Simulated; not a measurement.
# HgO2K2, a composed functional: a self-consistent calculation at fixed positions

Program: an electronic-structure code (development build), plane waves with its own PAW datasets. The cell is strained, with displaced atoms. It was generated, and needn't be a real material.

## Input

Lengths are in Å, energies in eV and positions fractional. Keys for the starting density, mixing and convergence are left out.

```yaml
crystal:
  lattice:
    - [-0.005051, 4.052697, 0.094523]
    - [3.748939, -0.005051, -0.018546]
    - [1.905001, 1.855345, -6.746221]
  atoms:
    - { symbol: Hg, position: [0.003998, 0.960642, 0.970111] }
    - { symbol: O, position: [0.139461, 0.093661, 0.746936] }
    - { symbol: O, position: [0.869929, 0.893698, 0.289171] }
    - { symbol: K, position: [0.302211, 0.321024, 0.401293] }
    - { symbol: K, position: [0.650366, 0.631982, 0.677998] }
kpoints:
  mp_grid: { grid: [5, 5, 3], shift: [0.5, 0.0, 0.0] }
magnetization:
  spin_polarized: false
scf:
  occupations: { method: fermi_dirac }
  lower_state_search: "off"
hamiltonian:
  pseudopotentials: { kind: paw }
  xc: { exchange: { rpw86: 0.71, pbe: 0.29 }, correlation: pbe }
basis:
  ecutwfc: 420
```

## Result

- Free energy: -18109.8713 eV per cell, -3621.9743 eV per atom (its zero depends on the PAW datasets)
- Energy extrapolated to zero smearing: -18109.8712 eV per cell
- Valence electrons: 50
- k-points at the start of the run: 38
- Spin: not polarised

Electrons near each atom are the smooth valence density's integral over a sphere (radii in Å: Hg 1.40, O 0.95, K 1.40). The spheres may overlap, only waves up to 11 Å⁻¹ are summed, and the values aren't ionic charges.

| Atom | Electrons |
|---|---|
| Hg 1 | 20.01 |
| O 2 | 6.33 |
| O 3 | 5.51 |
| K 4 | 7.92 |
| K 5 | 7.90 |

Long-wave Fourier components of the smooth valence density, as the integral over the cell of the density times exp(-iG·r), in electrons:

| h k l | d, Å | Re | Im |
|---|---|---|---|
| 0 0 1 | 6.778 | 6.33 | 5.73 |
| 1 0 0 | 3.932 | 16.2 | -1.38 |
| 1 0 1 | 3.829 | 16.6 | 1.87 |
| 0 1 1 | 3.622 | 14.5 | 5.94 |
| 0 1 0 | 3.604 | 15.4 | 2.83 |
| 0 0 2 | 3.389 | 1.69 | 8.03 |
| 1 0 -1 | 3.090 | 14.0 | 0.66 |
| 1 0 2 | 2.946 | 13.1 | 2.85 |
| 0 1 2 | 2.899 | 9.95 | 5.50 |
| 0 1 -1 | 2.872 | 14.8 | 3.53 |
| 1 -1 0 | 2.754 | 28.5 | -3.67 |
| 1 1 1 | 2.748 | 27.8 | 4.16 |
| 1 -1 -1 | 2.588 | 0.64 | -6.58 |
| 1 1 0 | 2.569 | 7.15 | 1.04 |

This state isn't known to be the ground state.
